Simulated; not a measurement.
# NCr2F6, a composed functional: a self-consistent calculation at fixed positions

Program: an electronic-structure code (development build), plane waves with its own PAW datasets. The cell is a known structure type with other elements put in, at an estimated volume. It was generated, and needn't be a real material.

## Input

Lengths are in Å, energies in eV and positions fractional. Keys for the starting density, mixing and convergence are left out.

```yaml
crystal:
  lattice:
    - [3.040334, 5.266011, 0.0]
    - [-3.040334, 5.266011, 0.0]
    - [0.0, 0.0, 4.731094]
  atoms:
    - { symbol: "N", position: [0.0, 0.0, 0.0] }
    - { symbol: Cr, position: [0.6667, 0.6666, 0.703] }
    - { symbol: Cr, position: [0.3333, 0.3334, 0.297] }
    - { symbol: F, position: [0.3126, 0.8437, 0.2324] }
    - { symbol: F, position: [0.8437, 0.3126, 0.2324] }
    - { symbol: F, position: [0.8437, 0.8437, 0.2324] }
    - { symbol: F, position: [0.1563, 0.1563, 0.7676] }
    - { symbol: F, position: [0.1563, 0.6874, 0.7676] }
    - { symbol: F, position: [0.6874, 0.1563, 0.7676] }
kpoints:
  mp_grid: { grid: [4, 4, 4], shift: [0.0, 0.0, 0.5] }
magnetization:
  spin_polarized: false
scf:
  occupations: { method: gaussian, width: 0.0503 }
  lower_state_search: "off"
hamiltonian:
  pseudopotentials: { kind: paw }
  xc:
    exchange: { pbe: { weight: 1.0, kappa: 0.727, mu: 0.1465 } }
    correlation: lda
basis:
  ecutwfc: 420
```

## Result

- Free energy: -11982.6390 eV per cell, -1331.4043 eV per atom (its zero depends on the PAW datasets)
- Energy extrapolated to zero smearing: -11982.6083 eV per cell
- Valence electrons: 75
- k-points at the start of the run: 20
- Spin: not polarised

Electrons near each atom are the smooth valence density's integral over a sphere (radii in Å: N 1.02, Cr 1.40, F 0.96). The spheres may overlap, only waves up to 11 Å⁻¹ are summed, and the values aren't ionic charges.

| Atom | Electrons |
|---|---|
| N 1 | 3.93 |
| Cr 2 | 12.23 |
| Cr 3 | 12.23 |
| F 4 | 6.54 |
| F 5 | 6.53 |
| F 6 | 6.54 |
| F 7 | 6.54 |
| F 8 | 6.53 |
| F 9 | 6.54 |

Long-wave Fourier components of the smooth valence density, as its integral over the cell times exp(-iG·r), in electrons:

| h k l | d, Å | Re | Im |
|---|---|---|---|
| 0 1 0 | 5.266 | 1.98 | 0.00 |
| 1 0 0 | 5.266 | 1.99 | 0.00 |
| 1 1 0 | 5.266 | 1.99 | 0.00 |
| 0 0 1 | 4.731 | 1.49 | 0.00 |
| 0 1 1 | 3.519 | -0.83 | 0.00 |
| 0 1 -1 | 3.519 | 15.1 | 0.00 |
| 1 0 1 | 3.519 | -0.83 | 0.00 |
| 1 0 -1 | 3.519 | 15.1 | 0.00 |
| 1 1 1 | 3.519 | 15.1 | 0.00 |
| 1 1 -1 | 3.519 | -0.83 | 0.00 |
| 1 2 0 | 3.040 | 11.1 | 0.00 |
| 1 -1 0 | 3.040 | 11.1 | 0.00 |
| 2 1 0 | 3.040 | 11.1 | 0.00 |
| 0 2 0 | 2.633 | -20.8 | 0.00 |

This state isn't known to be the ground state.
